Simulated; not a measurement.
# W4Zr2, PBEsol: a self-consistent calculation at fixed positions

Program: an electronic-structure code (development build), plane waves with its own PAW datasets. The cell matches entry 1539740 of the Crystallography Open Database, at 1.005 times its volume per atom.

## Input

Lengths are in Å, energies in eV and positions fractional. Keys for the starting density, mixing and convergence are left out.

```yaml
crystal:
  lattice:
    - [0.0, 3.813317, 3.813317]
    - [3.813317, 0.0, 3.813317]
    - [3.813317, 3.813317, 0.0]
  atoms:
    - { symbol: W, position: [0.625, 0.625, 0.625] }
    - { symbol: W, position: [0.125, 0.625, 0.625] }
    - { symbol: W, position: [0.625, 0.625, 0.125] }
    - { symbol: W, position: [0.625, 0.125, 0.625] }
    - { symbol: Zr, position: [0.0, 0.0, 0.0] }
    - { symbol: Zr, position: [0.25, 0.25, 0.25] }
kpoints:
  mp_grid: { grid: [4, 4, 4], shift: [0.0, 0.0, 0.0] }
magnetization:
  spin_polarized: true
  magnetic_field: 194.01
scf:
  occupations: { method: fermi_dirac }
hamiltonian:
  pseudopotentials: { kind: paw }
  xc: pbesol
basis:
  ecutwfc: 420
```

## Result

- Free energy: -49284.4432 eV per cell, -8214.0739 eV per atom (its zero depends on the PAW datasets)
- Energy extrapolated to zero smearing: -49284.4158 eV per cell
- Valence electrons: 80
- k-points at the start of the run: 8
- Spin: collinear, with every site's spin moment under 0.01 μB

Electrons near each atom are the smooth valence density's integral over a sphere (radii in Å: W 1.40, Zr 1.40). The spheres may overlap, only waves up to 11 Å⁻¹ are summed, and the values aren't ionic charges.

| Atom | Electrons |
|---|---|
| W 1 | 12.66 |
| W 2 | 12.66 |
| W 3 | 12.66 |
| W 4 | 12.66 |
| Zr 5 | 9.98 |
| Zr 6 | 9.98 |

Long-wave Fourier components of the smooth valence density, as its integral over the cell times exp(-iG·r), in electrons:

| h k l | d, Å | Re | Im |
|---|---|---|---|
| 0 0 1 | 4.403 | -6.05 | 6.05 |
| 0 1 0 | 4.403 | -6.05 | 6.05 |
| 1 0 0 | 4.403 | -6.05 | 6.05 |
| 1 1 1 | 4.403 | -6.05 | -6.05 |
| 0 1 -1 | 2.696 | 10.3 | 0.00 |
| 1 0 -1 | 2.696 | 10.3 | 0.00 |
| 1 1 2 | 2.696 | 10.3 | 0.00 |
| 1 2 1 | 2.696 | 10.3 | 0.00 |
| 1 -1 0 | 2.696 | 10.3 | 0.00 |
| 2 1 1 | 2.696 | 10.3 | 0.00 |
| 0 1 2 | 2.300 | 11.1 | 11.1 |
| 0 2 1 | 2.300 | 11.1 | 11.1 |
| 1 0 2 | 2.300 | 11.1 | 11.1 |
| 1 1 -1 | 2.300 | 11.1 | -11.1 |

This state isn't known to be the ground state.
